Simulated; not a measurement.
# ZrRb2Cl6, a composed functional: a self-consistent calculation at fixed positions

Program: an electronic-structure code (development build), plane waves with its own PAW datasets. The cell is a known structure type with other elements put in, at an estimated volume. It was generated, and needn't be a real material.

## Input

Lengths are in Å, energies in eV and positions fractional. Keys for the starting density, mixing and convergence are left out.

```yaml
crystal:
  lattice:
    - [0.0, 5.003589, 5.003589]
    - [5.003589, 0.0, 5.003589]
    - [5.003589, 5.003589, 0.0]
  atoms:
    - { symbol: Zr, position: [0.5, 0.5, 0.5] }
    - { symbol: Rb, position: [0.75, 0.75, 0.75] }
    - { symbol: Rb, position: [0.25, 0.25, 0.25] }
    - { symbol: Cl, position: [0.25833, 0.74167, 0.74167] }
    - { symbol: Cl, position: [0.74167, 0.25833, 0.74167] }
    - { symbol: Cl, position: [0.74167, 0.25833, 0.25833] }
    - { symbol: Cl, position: [0.25833, 0.74167, 0.25833] }
    - { symbol: Cl, position: [0.74167, 0.74167, 0.25833] }
    - { symbol: Cl, position: [0.25833, 0.25833, 0.74167] }
kpoints:
  mp_grid: { grid: [2, 2, 2], shift: [0, 0, 0] }
magnetization:
  spin_polarized: false
scf:
  occupations: { method: fermi_dirac }
hamiltonian:
  pseudopotentials: { kind: paw }
  xc:
    exchange: pbe
    correlation: pbe
    exx: { coeff: 0.221, omega: 0.171 }
basis:
  ecutwfc: 420
```

## Result

The hybrid ran on the mesh above. Its free energy and density were then corrected to a 3×3×3 mesh, by adding the change that a PBE run showed between the two meshes.

- Free energy: -17223.7144 eV per cell, -1913.7460 eV per atom (its zero depends on the PAW datasets)
- Valence electrons: 72
- k-points at the start of the run: 3
- Spin: not polarised

Electrons near each atom are the smooth valence density's integral over a sphere (radii in Å: Zr 1.40, Rb 1.40, Cl 1.28). The spheres may overlap, only waves up to 11 Å⁻¹ are summed, and the values aren't ionic charges.

| Atom | Electrons |
|---|---|
| Zr 1 | 10.09 |
| Rb 2 | 7.44 |
| Rb 3 | 7.44 |
| Cl 4 | 6.29 |
| Cl 5 | 6.29 |
| Cl 6 | 6.29 |
| Cl 7 | 6.29 |
| Cl 8 | 6.29 |
| Cl 9 | 6.29 |

Long-wave Fourier components of the smooth valence density, as its integral over the cell times exp(-iG·r), in electrons:

| h k l | d, Å | Re | Im |
|---|---|---|---|
| 0 1 0 | 5.778 | -11.2 | 0.00 |
| 1 0 0 | 5.778 | -11.2 | 0.00 |
| 1 1 1 | 5.778 | -11.2 | 0.00 |
| 0 0 1 | 5.778 | -11.2 | 0.00 |
| 0 1 1 | 5.004 | 6.96 | 0.00 |
| 1 0 1 | 5.004 | 6.96 | 0.00 |
| 1 1 0 | 5.004 | 6.96 | 0.00 |
| 1 -1 0 | 3.538 | 8.26 | 0.00 |
| 1 2 1 | 3.538 | 8.26 | 0.00 |
| 2 1 1 | 3.538 | 8.26 | 0.00 |
| 0 1 -1 | 3.538 | 8.26 | 0.00 |
| 1 0 -1 | 3.538 | 8.26 | 0.00 |
| 1 1 2 | 3.538 | 8.26 | 0.00 |
| 0 2 1 | 3.017 | -5.40 | 0.00 |

This state isn't known to be the ground state.
